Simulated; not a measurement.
# YP2Nb2, BLYP: a self-consistent calculation at fixed positions

Program: an electronic-structure code (development build), plane waves with its own PAW datasets. The cell is a known structure type with other elements put in, at an estimated volume. It was generated, and needn't be a real material.

## Input

Lengths are in Å, energies in eV and positions fractional. Keys for the starting density, mixing and convergence are left out.

```yaml
crystal:
  lattice:
    - [2.053252, 3.556333, 0.0]
    - [-2.053252, 3.556333, 0.0]
    - [0.0, 0.0, 6.972036]
  atoms:
    - { symbol: "Y", position: [0.0, 0.0, 0.0] }
    - { symbol: P, position: [0.3333, 0.3334, 0.26] }
    - { symbol: P, position: [0.6667, 0.6666, 0.74] }
    - { symbol: Nb, position: [0.3333, 0.3334, 0.62] }
    - { symbol: Nb, position: [0.6667, 0.6666, 0.38] }
kpoints:
  mp_grid: { grid: [5, 5, 3], shift: [0.0, 0.0, 0.0] }
magnetization:
  spin_polarized: true
  magnetic_field: 41.12
scf:
  occupations: { method: fermi_dirac, width: 0.0423 }
hamiltonian:
  pseudopotentials: { kind: paw }
  xc: blyp
basis:
  ecutwfc: 420
```

## Result

- Free energy: -14515.5001 eV per cell, -2903.1000 eV per atom (its zero depends on the PAW datasets)
- Energy extrapolated to zero smearing: -14515.4901 eV per cell
- Valence electrons: 47
- k-points at the start of the run: 24
- Spin: collinear, with every site's spin moment under 0.01 μB

Electrons near each atom are the smooth valence density's integral over a sphere (radii in Å: Y 1.40, P 1.39, Nb 1.40). The spheres may overlap, only waves up to 11 Å⁻¹ are summed, and the values aren't ionic charges.

| Atom | Electrons |
|---|---|
| Y 1 | 8.83 |
| P 2 | 4.96 |
| P 3 | 4.96 |
| Nb 4 | 11.54 |
| Nb 5 | 11.54 |

Long-wave Fourier components of the smooth valence density, as its integral over the cell times exp(-iG·r), in electrons:

| h k l | d, Å | Re | Im |
|---|---|---|---|
| 0 0 1 | 6.972 | -7.80 | 0.00 |
| 0 1 0 | 3.556 | -4.40 | 0.00 |
| 1 1 0 | 3.556 | -4.39 | 0.00 |
| 1 0 0 | 3.556 | -4.39 | 0.00 |
| 0 0 2 | 3.486 | 2.40 | 0.00 |
| 0 1 1 | 3.168 | 16.0 | 0.00 |
| 0 1 -1 | 3.168 | 5.97 | 0.00 |
| 1 1 1 | 3.168 | 5.96 | 0.00 |
| 1 1 -1 | 3.168 | 16.0 | 0.00 |
| 1 0 1 | 3.168 | 16.0 | 0.00 |
| 1 0 -1 | 3.168 | 5.96 | 0.00 |
| 0 1 2 | 2.490 | -4.07 | 0.00 |
| 0 1 -2 | 2.490 | 13.8 | 0.00 |
| 1 0 2 | 2.490 | -4.08 | 0.00 |

This state isn't known to be the ground state.
